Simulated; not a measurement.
# CsCaH3, PBE: a self-consistent calculation at fixed positions

Program: an electronic-structure code (development build), plane waves with its own PAW datasets. The cell is a known structure type with other elements put in, at an estimated volume. It was generated, and needn't be a real material.

## Input

Lengths are in Å, energies in eV and positions fractional. Keys for the starting density, mixing and convergence are left out.

```yaml
crystal:
  lattice:
    - [4.507558, 0.0, 0.0]
    - [0.0, 4.507558, 0.0]
    - [0.0, 0.0, 4.507558]
  atoms:
    - { symbol: Cs, position: [0.0, 0.0, 0.0] }
    - { symbol: Ca, position: [0.5, 0.5, 0.5] }
    - { symbol: H, position: [0.0, 0.5, 0.5] }
    - { symbol: H, position: [0.5, 0.0, 0.5] }
    - { symbol: H, position: [0.5, 0.5, 0.0] }
kpoints:
  mp_grid: { grid: [4, 4, 4], shift: [0.5, 0.5, 0.5] }
magnetization:
  spin_polarized: false
scf:
  occupations: { method: cold, width: 0.0762 }
  lower_state_search: "off"
hamiltonian:
  pseudopotentials: { kind: paw }
  xc: pbe
basis:
  ecutwfc: 420
```

## Result

- Free energy: -7537.1649 eV per cell, -1507.4330 eV per atom (its zero depends on the PAW datasets)
- Energy extrapolated to zero smearing: -7537.1649 eV per cell
- Valence electrons: 22
- k-points at the start of the run: 4
- Spin: not polarised

Electrons near each atom are the smooth valence density's integral over a sphere (radii in Å: Cs 1.40, Ca 1.40, H 0.66). The spheres may overlap, only waves up to 11 Å⁻¹ are summed, and the values aren't ionic charges.

| Atom | Electrons |
|---|---|
| Cs 1 | 6.70 |
| Ca 2 | 8.45 |
| H 3 | 0.65 |
| H 4 | 0.65 |
| H 5 | 0.65 |

Long-wave Fourier components of the smooth valence density, as its integral over the cell times exp(-iG·r), in electrons:

| h k l | d, Å | Re | Im |
|---|---|---|---|
| 0 0 1 | 4.508 | -2.99 | 0.00 |
| 0 1 0 | 4.508 | -2.99 | 0.00 |
| 1 0 0 | 4.508 | -2.99 | 0.00 |
| 0 1 1 | 3.187 | 8.37 | 0.00 |
| 0 1 -1 | 3.187 | 8.37 | 0.00 |
| 1 0 1 | 3.187 | 8.37 | 0.00 |
| 1 0 -1 | 3.187 | 8.37 | 0.00 |
| 1 1 0 | 3.187 | 8.37 | 0.00 |
| 1 -1 0 | 3.187 | 8.37 | 0.00 |
| 1 1 1 | 2.602 | -0.67 | 0.00 |
| 1 1 -1 | 2.602 | -0.67 | 0.00 |
| 1 -1 1 | 2.602 | -0.67 | 0.00 |
| 1 -1 -1 | 2.602 | -0.67 | 0.00 |
| 0 0 2 | 2.254 | 7.33 | 0.00 |

This state isn't known to be the ground state.
